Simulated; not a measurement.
# P8Co4, PBE +U: a self-consistent calculation at fixed positions

Program: an electronic-structure code (development build), plane waves with its own PAW datasets. The cell is strained, with displaced atoms. It was generated, and needn't be a real material.

## Input

Lengths are in Å, energies in eV and positions fractional. Keys for the starting density, mixing and convergence are left out.

```yaml
crystal:
  lattice:
    - [5.65027, 0.007282, -0.015468]
    - [0.007279, 5.65473, -0.008915]
    - [-2.40298, -0.011273, 5.138234]
  atoms:
    - { symbol: P, position: [0.318166, 0.341334, 0.206997] }
    - { symbol: P, position: [0.658675, 0.848038, 0.276123] }
    - { symbol: P, position: [0.641828, 0.594278, 0.79963] }
    - { symbol: P, position: [0.3445, 0.111975, 0.675381] }
    - { symbol: Co, position: [0.244759, 0.011356, 0.306325], spin: 3.0 }
    - { symbol: Co, position: [0.733734, 0.519717, 0.211476], spin: 3.0 }
    - { symbol: Co, position: [0.713481, 0.993626, 0.720747], spin: 3.0 }
    - { symbol: Co, position: [0.276531, 0.483752, 0.769753], spin: 3.0 }
    - { symbol: P, position: [0.162671, 0.61374, 0.362671] }
    - { symbol: P, position: [0.867173, 0.1478, 0.159029] }
    - { symbol: P, position: [0.841596, 0.373841, 0.653471] }
    - { symbol: P, position: [0.185118, 0.875695, 0.874695] }
kpoints:
  mp_grid: { grid: [4, 3, 4], shift: [0.5, 0.0, 0.5] }
magnetization:
  spin_polarized: true
scf:
  occupations: { method: gaussian, width: 0.011 }
hamiltonian:
  pseudopotentials: { kind: paw }
  xc: pbe
  hubbard:
    sites: [{ species: Co, l: d, u_eff: 3.26 }]
    projectors: all-electron-ortho-atomic
basis:
  ecutwfc: 420
```

## Result

- Free energy: -26544.0274 eV per cell, -2212.0023 eV per atom (its zero depends on the PAW datasets)
- Energy extrapolated to zero smearing: -26544.0274 eV per cell
- Valence electrons: 108
- k-points at the start of the run: 24
- Spin: collinear, with every site's spin moment under 0.01 μB

Electrons near each atom are the smooth valence density's integral over a sphere (radii in Å: P 1.39, Co 1.39). The spheres may overlap, only waves up to 11 Å⁻¹ are summed, and the values aren't ionic charges.

| Atom | Electrons |
|---|---|
| P 1 | 4.92 |
| P 2 | 4.87 |
| P 3 | 5.15 |
| P 4 | 5.40 |
| Co 5 | 17.88 |
| Co 6 | 17.60 |
| Co 7 | 17.15 |
| Co 8 | 17.44 |
| P 9 | 4.88 |
| P 10 | 4.89 |
| P 11 | 4.78 |
| P 12 | 4.62 |

Long-wave Fourier components of the smooth valence density, as its integral over the cell times exp(-iG·r), in electrons:

| h k l | d, Å | Re | Im |
|---|---|---|---|
| 0 1 0 | 5.655 | -0.50 | -1.12 |
| 0 0 1 | 5.132 | -2.60 | 0.50 |
| 1 0 0 | 5.112 | -7.06 | -1.29 |
| 1 0 -1 | 4.780 | -0.51 | 10.7 |
| 0 1 -1 | 3.806 | -11.7 | 1.01 |
| 0 1 1 | 3.794 | -8.70 | 0.83 |
| 1 1 0 | 3.794 | -3.97 | -2.70 |
| 1 -1 0 | 3.790 | 5.53 | -0.54 |
| 1 1 -1 | 3.658 | 48.3 | 0.34 |
| 1 -1 -1 | 3.644 | 46.7 | 5.33 |
| 1 0 1 | 3.033 | 0.31 | -1.05 |
| 0 2 0 | 2.827 | 47.8 | -1.52 |
| 1 0 -2 | 2.826 | -15.9 | -3.03 |
| 2 0 -1 | 2.816 | 3.99 | -0.28 |

This state isn't known to be the ground state.
